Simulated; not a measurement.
# Ru2S2F2, a composed functional: a self-consistent calculation at fixed positions

Program: an electronic-structure code (development build), plane waves with its own PAW datasets. The cell is a known structure type with other elements put in, then strained and with its atoms displaced. It was generated, and needn't be a real material.

## Input

Lengths are in Å, energies in eV and positions fractional. Keys for the starting density, mixing and convergence are left out.

```yaml
crystal:
  lattice:
    - [2.795832, 2.76218, 0.001252]
    - [2.658335, -2.627171, -0.012725]
    - [1.59126, 0.022907, -6.183194]
  atoms:
    - { symbol: Ru, position: [0.30299, 0.327972, 0.778096] }
    - { symbol: Ru, position: [0.70793, 0.687584, 0.209481] }
    - { symbol: S, position: [0.840574, 0.857493, 0.618352] }
    - { symbol: S, position: [0.163604, 0.110689, 0.386617] }
    - { symbol: F, position: [0.248384, 0.734332, 0.99241] }
    - { symbol: F, position: [0.732635, 0.266215, 0.987732] }
kpoints:
  mp_grid: { grid: [5, 5, 3], shift: [0.0, 0.0, 0.5] }
magnetization:
  spin_polarized: false
scf:
  occupations: { method: fermi_dirac, width: 0.0384 }
  lower_state_search: "off"
hamiltonian:
  pseudopotentials: { kind: paw }
  xc: { exchange: r2scan, correlation: pbesol }
basis:
  ecutwfc: 500
```

## Result

- Free energy: -15228.9570 eV per cell, -2538.1595 eV per atom (its zero depends on the PAW datasets)
- Energy extrapolated to zero smearing: -15228.9371 eV per cell
- Valence electrons: 58
- k-points at the start of the run: 38
- Spin: not polarised

Electrons near each atom are the smooth valence density's integral over a sphere (radii in Å: Ru 1.40, S 1.32, F 0.96). The spheres may overlap, only waves up to 11 Å⁻¹ are summed, and the values aren't ionic charges.

| Atom | Electrons |
|---|---|
| Ru 1 | 14.57 |
| Ru 2 | 14.53 |
| S 3 | 5.61 |
| S 4 | 5.59 |
| F 5 | 6.71 |
| F 6 | 6.70 |

Long-wave Fourier components of the smooth valence density, as its integral over the cell times exp(-iG·r), in electrons:

| h k l | d, Å | Re | Im |
|---|---|---|---|
| 0 0 1 | 6.180 | 11.8 | 1.18 |
| 1 0 0 | 3.865 | -3.60 | 0.14 |
| 0 1 0 | 3.677 | -6.07 | 0.96 |
| 1 0 1 | 3.580 | 12.1 | 0.18 |
| 0 1 1 | 3.442 | 9.86 | -0.77 |
| 0 0 2 | 3.090 | -6.37 | -0.08 |
| 1 0 -1 | 3.040 | -18.7 | 1.43 |
| 0 1 -1 | 2.938 | -19.7 | 1.69 |
| 1 -1 0 | 2.692 | 11.0 | -0.80 |
| 1 1 1 | 2.681 | -5.95 | 1.74 |
| 1 0 2 | 2.659 | 14.2 | 0.18 |
| 1 1 0 | 2.637 | -3.33 | 1.54 |
| 0 1 2 | 2.606 | 15.1 | 0.48 |
| 1 -1 -1 | 2.473 | -5.99 | 0.06 |

This state isn't known to be the ground state.
